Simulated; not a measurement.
# Co4Br4O2, r2SCAN +U: a self-consistent calculation at fixed positions

Program: an electronic-structure code (development build), plane waves with its own PAW datasets. The cell is a known structure type with other elements put in, at an estimated volume. It was generated, and needn't be a real material.

## Input

Lengths are in Å, energies in eV and positions fractional. Keys for the starting density, mixing and convergence are left out.

```yaml
crystal:
  lattice:
    - [-3.85874668, 4.95802763, 0.0]
    - [3.85874668, 0.0, 5.01129288]
    - [3.85874668, 4.95802763, 0.0]
  atoms:
    - { symbol: Co, position: [0.5, 0.0, 0.5] }
    - { symbol: Co, position: [0.5, 0.0, 0.0] }
    - { symbol: Co, position: [0.0, 0.5, 0.5] }
    - { symbol: Co, position: [0.5, 0.5, 0.5] }
    - { symbol: Br, position: [0.32431, 0.64862, 0.92569] }
    - { symbol: Br, position: [0.92569, 0.85138, 0.32431] }
    - { symbol: Br, position: [0.67569, 0.35138, 0.07431] }
    - { symbol: Br, position: [0.07431, 0.14862, 0.67569] }
    - { symbol: O, position: [0.625, 0.25, 0.625] }
    - { symbol: O, position: [0.375, 0.75, 0.375] }
kpoints:
  mp_grid: { grid: [4, 4, 4], shift: [0.0, 0.0, 0.0] }
magnetization:
  spin_polarized: false
scf:
  occupations: { method: fermi_dirac, width: 0.0114 }
  lower_state_search: "off"
hamiltonian:
  pseudopotentials: { kind: paw }
  xc: r2scan
  hubbard:
    projectors: all-electron-ortho-atomic
    sites: [{ species: Co, l: d, u: 5.92, j: 0.5 }]
basis:
  ecutwfc: 500
```

## Result

- Free energy: -32821.3474 eV per cell, -3282.1347 eV per atom (its zero depends on the PAW datasets)
- Energy extrapolated to zero smearing: -32821.3466 eV per cell
- Valence electrons: 108
- k-points at the start of the run: 18
- Spin: not polarised

Electrons near each atom are the smooth valence density's integral over a sphere (radii in Å: Co 1.39, Br 1.40, O 0.95). The spheres may overlap, only waves up to 11 Å⁻¹ are summed, and the values aren't ionic charges.

| Atom | Electrons |
|---|---|
| Co 1 | 16.58 |
| Co 2 | 16.58 |
| Co 3 | 16.58 |
| Co 4 | 16.58 |
| Br 5 | 6.17 |
| Br 6 | 6.17 |
| Br 7 | 6.17 |
| Br 8 | 6.17 |
| O 9 | 5.72 |
| O 10 | 5.72 |

Eigenvalues of the Hubbard occupation matrices (for one spin):

- Co 1 3d: 0.24 0.56 0.99 0.99 1.00
- Co 2 3d: 0.24 0.56 0.99 0.99 1.00
- Co 3 3d: 0.24 0.56 0.99 0.99 1.00
- Co 4 3d: 0.24 0.56 0.99 0.99 1.00

Long-wave Fourier components of the smooth valence density, as its integral over the cell times exp(-iG·r), in electrons:

| h k l | d, Å | Re | Im |
|---|---|---|---|
| 0 0 1 | 5.205 | -33.3 | 0.00 |
| 0 1 1 | 5.205 | 33.3 | 0.00 |
| 1 0 0 | 5.205 | -33.3 | 0.00 |
| 1 -1 0 | 5.205 | -33.3 | 0.00 |
| 1 1 1 | 3.525 | 2.08 | 0.00 |
| 1 -1 1 | 3.525 | -2.08 | 0.00 |
| 1 0 -1 | 3.057 | -0.51 | 0.00 |
| 1 -2 -1 | 3.057 | 0.51 | 0.00 |
| 0 1 2 | 3.045 | -20.9 | 0.00 |
| 2 -1 0 | 3.045 | 20.9 | 0.00 |
| 0 1 -1 | 2.929 | 12.2 | 0.00 |
| 0 2 1 | 2.929 | -12.2 | 0.00 |
| 1 1 0 | 2.929 | -12.2 | 0.00 |
| 1 -2 0 | 2.929 | -12.2 | 0.00 |

This state isn't known to be the ground state.
